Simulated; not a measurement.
# BO4GeLi, PBE: a self-consistent calculation at fixed positions

Program: an electronic-structure code (development build), plane waves with its own PAW datasets. The cell is strained, with displaced atoms. It was generated, and needn't be a real material.

## Input

Lengths are in Å, energies in eV and positions fractional. Keys for the starting density, mixing and convergence are left out.

```yaml
crystal:
  lattice:
    - [-0.002677, 4.379888, 0.00228]
    - [4.379025, -0.002677, -0.000661]
    - [2.18868, 2.186858, -3.364982]
  atoms:
    - { symbol: B, position: [0.754558, 0.240183, 0.510655] }
    - { symbol: O, position: [0.413199, 0.308881, 0.755004] }
    - { symbol: O, position: [0.736423, 0.157785, 0.244873] }
    - { symbol: O, position: [0.885088, 0.968521, 0.72054] }
    - { symbol: O, position: [0.031433, 0.570458, 0.280896] }
    - { symbol: Ge, position: [0.021643, 0.978688, 0.998214] }
    - { symbol: Li, position: [0.471146, 0.507565, 0.001264] }
kpoints:
  mp_grid: { grid: [5, 5, 5], shift: [0.0, 0.0, 0.0] }
magnetization:
  spin_polarized: false
scf:
  occupations: { method: cold, width: 0.0945 }
  lower_state_search: "off"
hamiltonian:
  pseudopotentials: { kind: paw }
  xc: pbe
basis:
  ecutwfc: 420
```

## Result

- Free energy: -6928.7438 eV per cell, -989.8205 eV per atom (its zero depends on the PAW datasets)
- Energy extrapolated to zero smearing: -6928.7438 eV per cell
- Valence electrons: 44
- k-points at the start of the run: 63
- Spin: not polarised

Electrons near each atom are the smooth valence density's integral over a sphere (radii in Å: B 1.15, O 0.95, Ge 1.40, Li 1.40). The spheres may overlap, only waves up to 11 Å⁻¹ are summed, and the values aren't ionic charges.

| Atom | Electrons |
|---|---|
| B 1 | 5.32 |
| O 2 | 5.94 |
| O 3 | 5.97 |
| O 4 | 6.02 |
| O 5 | 6.08 |
| Ge 6 | 16.00 |
| Li 7 | 3.85 |

Long-wave Fourier components of the smooth valence density, as the integral over the cell of the density times exp(-iG·r), in electrons:

| h k l | d, Å | Re | Im |
|---|---|---|---|
| 1 0 0 | 3.673 | 12.3 | 4.43 |
| 0 1 1 | 3.671 | 9.85 | 6.90 |
| 0 1 0 | 3.670 | 9.66 | -5.75 |
| 1 0 1 | 3.670 | 9.74 | -8.43 |
| 0 0 1 | 3.366 | 9.16 | 0.16 |
| 1 -1 0 | 3.099 | 9.00 | -1.46 |
| 1 1 1 | 3.095 | 7.98 | 1.34 |
| 1 -1 -1 | 2.281 | 8.85 | -14.7 |
| 1 1 0 | 2.279 | 11.8 | 11.1 |
| 1 -1 1 | 2.279 | 11.4 | 10.7 |
| 1 1 2 | 2.278 | 8.95 | -12.3 |
| 2 0 1 | 2.190 | 0.63 | 0.42 |
| 0 2 1 | 2.189 | -0.79 | 2.09 |
| 1 0 -1 | 1.998 | 2.67 | 1.08 |

This state isn't known to be the ground state.
